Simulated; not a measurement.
# Ag2O4Al2, r2SCAN: a self-consistent calculation at fixed positions

Program: an electronic-structure code (development build), plane waves with its own PAW datasets. The cell is disordered. It was generated, and needn't be a real material.

## Input

Lengths are in Å, energies in eV and positions fractional. Keys for the starting density, mixing and convergence are left out.

```yaml
crystal:
  lattice:
    - [4.697063, -0.197824, -1.198613]
    - [-0.129202, 4.52702, 0.787037]
    - [0.274015, -0.078213, 4.313349]
  atoms:
    - { symbol: Ag, position: [0.994814, 0.088321, 0.265491] }
    - { symbol: Ag, position: [0.569774, 0.65334, 0.410812] }
    - { symbol: O, position: [0.810437, 0.865877, 0.831302] }
    - { symbol: O, position: [0.410752, 0.281656, 0.112165] }
    - { symbol: O, position: [0.100409, 0.543214, 0.424841] }
    - { symbol: O, position: [0.718567, 0.434837, 0.962168] }
    - { symbol: Al, position: [0.455927, 0.113914, 0.695718] }
    - { symbol: Al, position: [0.184375, 0.651991, 0.893927] }
kpoints:
  mp_grid: { grid: [4, 4, 4], shift: [0.5, 0.0, 0.0] }
magnetization:
  spin_polarized: false
scf:
  occupations: { method: fermi_dirac, width: 0.014 }
  lower_state_search: "off"
hamiltonian:
  pseudopotentials: { kind: paw }
  xc: r2scan
basis:
  ecutwfc: 500
```

## Result

- Free energy: -18555.3579 eV per cell, -2319.4197 eV per atom (its zero depends on the PAW datasets)
- Energy extrapolated to zero smearing: -18555.3573 eV per cell
- Valence electrons: 68
- k-points at the start of the run: 32
- Spin: not polarised

Electrons near each atom are the smooth valence density's integral over a sphere (radii in Å: Ag 1.40, O 0.95, Al 1.40). The spheres may overlap, only waves up to 11 Å⁻¹ are summed, and the values aren't ionic charges.

| Atom | Electrons |
|---|---|
| Ag 1 | 18.13 |
| Ag 2 | 18.18 |
| O 3 | 5.61 |
| O 4 | 5.61 |
| O 5 | 5.60 |
| O 6 | 5.53 |
| Al 7 | 2.18 |
| Al 8 | 2.14 |

Long-wave Fourier components of the smooth valence density, as the integral over the cell of the density times exp(-iG·r), in electrons:

| h k l | d, Å | Re | Im |
|---|---|---|---|
| 1 0 0 | 4.752 | 1.51 | 9.67 |
| 0 1 0 | 4.528 | -2.71 | 3.08 |
| 0 0 1 | 4.210 | -7.07 | -21.3 |
| 1 0 -1 | 3.458 | 6.77 | 7.37 |
| 1 -1 0 | 3.425 | 24.5 | 9.35 |
| 0 1 1 | 3.313 | -0.39 | -15.4 |
| 1 1 0 | 3.148 | 9.49 | -10.8 |
| 1 -1 -1 | 3.008 | -12.3 | 0.31 |
| 1 0 1 | 2.914 | -1.24 | -2.66 |
| 0 1 -1 | 2.896 | 11.2 | -9.65 |
| 1 1 -1 | 2.546 | 9.78 | 17.9 |
| 1 1 1 | 2.498 | -9.70 | -0.98 |
| 1 -1 1 | 2.406 | 4.71 | -21.9 |
| 2 0 0 | 2.376 | 13.5 | -6.18 |

This state isn't known to be the ground state.
